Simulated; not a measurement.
# Mg2Sn4O8, PBE: a self-consistent calculation at fixed positions

Program: an electronic-structure code (development build), plane waves with its own PAW datasets. The cell is a known structure type with other elements put in, then strained and with its atoms displaced. It was generated, and needn't be a real material.

## Input

Lengths are in Å, energies in eV and positions fractional. Keys for the starting density, mixing and convergence are left out.

```yaml
crystal:
  lattice:
    - [-0.002163, 4.702148, 4.715569]
    - [4.70491, -0.016655, 4.730061]
    - [4.705676, 4.717407, -0.017422]
  atoms:
    - { symbol: Mg, position: [0.116173, 0.120275, 0.12878] }
    - { symbol: Mg, position: [0.864703, 0.883426, 0.864835] }
    - { symbol: Sn, position: [0.489425, 0.4834, 0.51537] }
    - { symbol: Sn, position: [0.007421, 0.501308, 0.485756] }
    - { symbol: Sn, position: [0.482413, 0.499338, 0.001653] }
    - { symbol: Sn, position: [0.510643, 0.006309, 0.483871] }
    - { symbol: O, position: [0.260576, 0.269732, 0.257451] }
    - { symbol: O, position: [0.278318, 0.74067, 0.747906] }
    - { symbol: O, position: [0.259939, 0.244748, 0.729496] }
    - { symbol: O, position: [0.738555, 0.28256, 0.742176] }
    - { symbol: O, position: [0.725702, 0.26455, 0.251361] }
    - { symbol: O, position: [0.744581, 0.74539, 0.725512] }
    - { symbol: O, position: [0.25351, 0.723327, 0.266167] }
    - { symbol: O, position: [0.72637, 0.734773, 0.279029] }
kpoints:
  mp_grid: { grid: [4, 4, 4], shift: [0.5, 0.0, 0.5] }
magnetization:
  spin_polarized: false
scf:
  occupations: { method: fermi_dirac }
  lower_state_search: "off"
hamiltonian:
  pseudopotentials: { kind: paw }
  xc: pbe
basis:
  ecutwfc: 420
```

## Result

- Free energy: -32484.4109 eV per cell, -2320.3151 eV per atom (its zero depends on the PAW datasets)
- Energy extrapolated to zero smearing: -32484.3229 eV per cell
- Valence electrons: 124
- k-points at the start of the run: 32
- Spin: not polarised

Electrons near each atom are the smooth valence density's integral over a sphere (radii in Å: Mg 1.40, Sn 1.40, O 0.95). The spheres may overlap, only waves up to 11 Å⁻¹ are summed, and the values aren't ionic charges.

| Atom | Electrons |
|---|---|
| Mg 1 | 8.94 |
| Mg 2 | 8.89 |
| Sn 3 | 12.22 |
| Sn 4 | 12.23 |
| Sn 5 | 12.25 |
| Sn 6 | 12.22 |
| O 7 | 5.67 |
| O 8 | 5.61 |
| O 9 | 5.62 |
| O 10 | 5.62 |
| O 11 | 5.63 |
| O 12 | 5.61 |
| O 13 | 5.63 |
| O 14 | 5.60 |

Long-wave Fourier components of the smooth valence density, as its integral over the cell times exp(-iG·r), in electrons:

| h k l | d, Å | Re | Im |
|---|---|---|---|
| 0 0 1 | 5.461 | -14.8 | -0.91 |
| 0 1 0 | 5.460 | -14.2 | -1.62 |
| 1 0 0 | 5.438 | -14.7 | -1.04 |
| 1 1 1 | 5.435 | 14.8 | -0.26 |
| 1 1 0 | 4.731 | 0.58 | 4.07 |
| 1 0 1 | 4.718 | -0.63 | -1.85 |
| 0 1 1 | 4.706 | 0.01 | 0.37 |
| 0 1 -1 | 3.352 | 15.0 | -0.54 |
| 1 0 -1 | 3.338 | 15.0 | 0.00 |
| 1 2 1 | 3.336 | -15.4 | -2.72 |
| 1 -1 0 | 3.333 | 15.1 | 1.88 |
| 1 1 2 | 3.332 | -15.2 | -1.04 |
| 2 1 1 | 3.330 | -15.0 | -3.84 |
| 1 1 -1 | 2.857 | 25.6 | -3.21 |

This state isn't known to be the ground state.
